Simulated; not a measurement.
# Sc3SnB, PBE: a self-consistent calculation at fixed positions

Program: an electronic-structure code (development build), plane waves with its own PAW datasets. The cell is strained, with displaced atoms. It was generated, and needn't be a real material.

## Input

Lengths are in Å, energies in eV and positions fractional. Keys for the starting density, mixing and convergence are left out.

```yaml
crystal:
  lattice:
    - [4.504205, -0.049597, 0.023839]
    - [-0.049597, 4.566095, 0.015166]
    - [0.023839, 0.015166, 4.489405]
  atoms:
    - { symbol: Sc, position: [0.014217, 0.499326, 0.498088] }
    - { symbol: Sc, position: [0.49442, 0.015529, 0.528701] }
    - { symbol: Sc, position: [0.502269, 0.516609, 0.012362] }
    - { symbol: Sn, position: [0.011176, 0.995705, 0.977318] }
    - { symbol: B, position: [0.501026, 0.526642, 0.491353] }
kpoints:
  mp_grid: { grid: [4, 4, 4], shift: [0.5, 0.0, 0.0] }
magnetization:
  spin_polarized: false
scf:
  occupations: { method: fermi_dirac }
  lower_state_search: "off"
hamiltonian:
  pseudopotentials: { kind: paw }
  xc: pbe
basis:
  ecutwfc: 420
```

## Result

- Free energy: -12590.1878 eV per cell, -2518.0376 eV per atom (its zero depends on the PAW datasets)
- Energy extrapolated to zero smearing: -12590.1636 eV per cell
- Valence electrons: 50
- k-points at the start of the run: 32
- Spin: not polarised

Electrons near each atom are the smooth valence density's integral over a sphere (radii in Å: Sc 1.40, Sn 1.40, B 1.15). The spheres may overlap, only waves up to 11 Å⁻¹ are summed, and the values aren't ionic charges.

| Atom | Electrons |
|---|---|
| Sc 1 | 9.75 |
| Sc 2 | 9.73 |
| Sc 3 | 9.77 |
| Sn 4 | 12.39 |
| B 5 | 3.09 |

Long-wave Fourier components of the smooth valence density, as its integral over the cell times exp(-iG·r), in electrons:

| h k l | d, Å | Re | Im |
|---|---|---|---|
| 0 1 0 | 4.565 | 0.11 | 0.72 |
| 1 0 0 | 4.503 | 0.02 | -1.68 |
| 0 0 1 | 4.489 | 0.08 | 2.14 |
| 1 -1 0 | 3.242 | 3.81 | -0.21 |
| 0 1 1 | 3.212 | 4.00 | 4.43 |
| 1 0 1 | 3.196 | 3.70 | 0.90 |
| 0 1 -1 | 3.190 | 3.65 | -1.81 |
| 1 1 0 | 3.171 | 3.66 | -0.46 |
| 1 0 -1 | 3.162 | 3.37 | -0.26 |
| 1 -1 1 | 2.632 | 22.8 | -0.60 |
| 1 -1 -1 | 2.625 | 22.2 | 0.24 |
| 1 1 1 | 2.605 | 22.3 | -2.01 |
| 1 1 -1 | 2.575 | 22.2 | -1.15 |
| 0 2 0 | 2.283 | 21.1 | -1.83 |

This state isn't known to be the ground state.
